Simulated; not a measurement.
# Ba2YCu3O7, r2SCAN: a self-consistent calculation at fixed positions

Program: an electronic-structure code (development build), plane waves with its own PAW datasets. The cell is a slab in vacuum. It was generated, and needn't be a real material.

## Input

Lengths are in Å, energies in eV and positions fractional. Keys for the starting density, mixing and convergence are left out.

```yaml
crystal:
  lattice:
    - [3.847425, 0.0, 0.0]
    - [0.039738, 11.300669, 0.0]
    - [0.0, 0.0, 19.29606246]
  atoms:
    - { symbol: Ba, position: [0.537844, 0.173623, 0.44716626] }
    - { symbol: Ba, position: [0.51622, 0.823381, 0.4584513] }
    - { symbol: "Y", position: [0.502373, 0.490177, 0.44050438] }
    - { symbol: Cu, position: [0.957287, 0.005318, 0.54813012] }
    - { symbol: Cu, position: [0.005993, 0.357175, 0.55309346] }
    - { symbol: Cu, position: [0.97812, 0.64306, 0.54868461] }
    - { symbol: O, position: [0.003701, 0.16994, 0.55949562] }
    - { symbol: O, position: [0.991025, 0.853348, 0.54599102] }
    - { symbol: O, position: [0.003945, 0.37234, 0.44775023] }
    - { symbol: O, position: [0.959825, 0.646328, 0.45275181] }
    - { symbol: O, position: [0.546292, 0.390267, 0.55566676] }
    - { symbol: O, position: [0.524772, 0.602448, 0.54847827] }
    - { symbol: O, position: [0.485027, 0.010581, 0.55303929] }
kpoints:
  mp_grid: { grid: [5, 2, 1], shift: [0.5, 0.5, 0.0] }
magnetization:
  spin_polarized: false
scf:
  occupations: { method: fermi_dirac, width: 0.052 }
  lower_state_search: "off"
hamiltonian:
  pseudopotentials: { kind: paw }
  xc: r2scan
efield:
  axis: 3
  dipole_correction: true
  amplitude: -0.286
basis:
  ecutwfc: 500
```

## Result

- Free energy: -39659.6239 eV per cell, -3050.7403 eV per atom (its zero depends on the PAW datasets)
- Energy extrapolated to zero smearing: -39659.5824 eV per cell
- Valence electrons: 130
- k-points at the start of the run: 5
- Spin: not polarised

Electrons near each atom are the smooth valence density's integral over a sphere (radii in Å: Ba 1.40, Y 1.40, Cu 1.40, O 0.95). The spheres may overlap, only waves up to 11 Å⁻¹ are summed, and the values aren't ionic charges.

| Atom | Electrons |
|---|---|
| Ba 1 | 7.35 |
| Ba 2 | 7.42 |
| Y 3 | 8.73 |
| Cu 4 | 19.69 |
| Cu 5 | 18.78 |
| Cu 6 | 18.94 |
| O 7 | 5.53 |
| O 8 | 5.67 |
| O 9 | 5.65 |
| O 10 | 5.64 |
| O 11 | 5.57 |
| O 12 | 5.59 |
| O 13 | 5.58 |

Long-wave Fourier components of the smooth valence density, as its integral over the cell times exp(-iG·r), in electrons:

| h k l | d, Å | Re | Im |
|---|---|---|---|
| 0 0 1 | 19.296 | -122 | 14.3 |
| 0 1 0 | 11.301 | -11.2 | -1.75 |
| 0 1 1 | 9.751 | 11.1 | 4.16 |
| 0 1 -1 | 9.751 | 9.52 | -1.96 |
| 0 0 2 | 9.648 | 99.4 | -27.4 |
| 0 1 2 | 7.338 | -9.31 | -4.96 |
| 0 1 -2 | 7.338 | -6.38 | 6.23 |
| 0 0 3 | 6.432 | -67.2 | 37.8 |
| 0 2 0 | 5.650 | 11.4 | 0.08 |
| 0 1 3 | 5.590 | 6.05 | 4.30 |
| 0 1 -3 | 5.590 | 2.43 | -10.1 |
| 0 2 1 | 5.423 | -10.5 | 3.72 |
| 0 2 -1 | 5.423 | -11.0 | -3.73 |
| 0 2 2 | 4.876 | 8.25 | -7.24 |

This state isn't known to be the ground state.
